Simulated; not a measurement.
# ZnBr2, PBE: a self-consistent calculation at fixed positions

Program: an electronic-structure code (development build), plane waves with its own PAW datasets. The cell is a known structure type with other elements put in, then strained and with its atoms displaced. It was generated, and needn't be a real material.

## Input

Lengths are in Å, energies in eV and positions fractional. Keys for the starting density, mixing and convergence are left out.

```yaml
crystal:
  lattice:
    - [4.035167, 0.077516, 0.088034]
    - [-1.950453, 3.547985, -0.138109]
    - [-1.857075, 0.986347, 6.305262]
  atoms:
    - { symbol: Zn, position: [0.064025, 0.02832, 0.004262] }
    - { symbol: Br, position: [0.235561, 0.692514, 0.75627] }
    - { symbol: Br, position: [0.794556, 0.330492, 0.229949] }
kpoints:
  mp_grid: { grid: [5, 5, 3], shift: [0.5, 0.5, 0.5] }
magnetization:
  spin_polarized: false
scf:
  occupations: { method: gaussian, width: 0.0523 }
  lower_state_search: "off"
hamiltonian:
  pseudopotentials: { kind: paw }
  xc: pbe
basis:
  ecutwfc: 420
```

## Result

- Free energy: -8887.5544 eV per cell, -2962.5181 eV per atom (its zero depends on the PAW datasets)
- Energy extrapolated to zero smearing: -8887.5544 eV per cell
- Valence electrons: 26
- k-points at the start of the run: 38
- Spin: not polarised

Electrons near each atom are the smooth valence density's integral over a sphere (radii in Å: Zn 1.40, Br 1.40). The spheres may overlap, only waves up to 11 Å⁻¹ are summed, and the values aren't ionic charges.

| Atom | Electrons |
|---|---|
| Zn 1 | 10.78 |
| Br 2 | 6.01 |
| Br 3 | 6.00 |

Long-wave Fourier components of the smooth valence density, as its integral over the cell times exp(-iG·r), in electrons:

| h k l | d, Å | Re | Im |
|---|---|---|---|
| 0 0 1 | 6.369 | 11.7 | -0.21 |
| 0 1 0 | 3.555 | 5.74 | -1.37 |
| 1 0 0 | 3.521 | 9.61 | -3.64 |
| 1 -1 -1 | 3.361 | 9.74 | -1.79 |
| 1 0 -1 | 3.333 | 1.70 | -2.35 |
| 1 -1 0 | 3.318 | 2.01 | -1.82 |
| 0 1 1 | 3.295 | 2.24 | -1.61 |
| 0 0 2 | 3.185 | 2.47 | -0.99 |
| 0 1 -1 | 2.943 | 12.9 | -1.78 |
| 1 0 1 | 2.879 | 12.6 | -3.70 |
| 1 -1 -2 | 2.717 | 12.4 | -1.85 |
| 1 -1 1 | 2.649 | 6.08 | -1.98 |
| 1 0 -2 | 2.594 | 5.75 | -2.38 |
| 0 1 2 | 2.545 | 8.38 | -1.74 |

This state isn't known to be the ground state.
